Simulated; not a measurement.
# PF, r2SCAN: a self-consistent calculation at fixed positions

Program: an electronic-structure code (development build), plane waves with its own PAW datasets. The cell is a known structure type with other elements put in, at an estimated volume. It was generated, and needn't be a real material.

## Input

Lengths are in Å, energies in eV and positions fractional. Keys for the starting density, mixing and convergence are left out.

```yaml
crystal:
  lattice:
    - [2.941152, 0.0, 0.0]
    - [0.0, 2.941152, 0.0]
    - [0.0, 0.0, 2.941152]
  atoms:
    - { symbol: P, position: [0.0, 0.0, 0.0] }
    - { symbol: F, position: [0.5, 0.5, 0.5] }
kpoints:
  mp_grid: { grid: [6, 6, 6], shift: [0.0, 0.0, 0.0] }
magnetization:
  spin_polarized: false
scf:
  occupations: { method: fermi_dirac, width: 0.0914 }
  lower_state_search: "off"
hamiltonian:
  pseudopotentials: { kind: paw }
  xc: r2scan
basis:
  ecutwfc: 500
```

## Result

- Free energy: -1565.6125 eV per cell, -782.8063 eV per atom (its zero depends on the PAW datasets)
- Energy extrapolated to zero smearing: -1565.5982 eV per cell
- Valence electrons: 12
- k-points at the start of the run: 20
- Spin: not polarised

Electrons near each atom are the smooth valence density's integral over a sphere (radii in Å: P 1.39, F 0.96). The spheres may overlap, only waves up to 11 Å⁻¹ are summed, and the values aren't ionic charges.

| Atom | Electrons |
|---|---|
| P 1 | 3.79 |
| F 2 | 6.64 |

Long-wave Fourier components of the smooth valence density, as its integral over the cell times exp(-iG·r), in electrons:

| h k l | d, Å | Re | Im |
|---|---|---|---|
| 0 0 1 | 2.941 | -3.88 | 0.00 |
| 0 1 0 | 2.941 | -3.88 | 0.00 |
| 1 0 0 | 2.941 | -3.88 | 0.00 |
| 0 1 1 | 2.080 | 4.53 | 0.00 |
| 0 1 -1 | 2.080 | 4.53 | 0.00 |
| 1 0 1 | 2.080 | 4.53 | 0.00 |
| 1 0 -1 | 2.080 | 4.53 | 0.00 |
| 1 1 0 | 2.080 | 4.53 | 0.00 |
| 1 -1 0 | 2.080 | 4.53 | 0.00 |
| 1 1 1 | 1.698 | -3.25 | 0.00 |
| 1 1 -1 | 1.698 | -3.25 | 0.00 |
| 1 -1 1 | 1.698 | -3.25 | 0.00 |
| 1 -1 -1 | 1.698 | -3.25 | 0.00 |
| 0 0 2 | 1.471 | 2.44 | 0.00 |

This state isn't known to be the ground state.
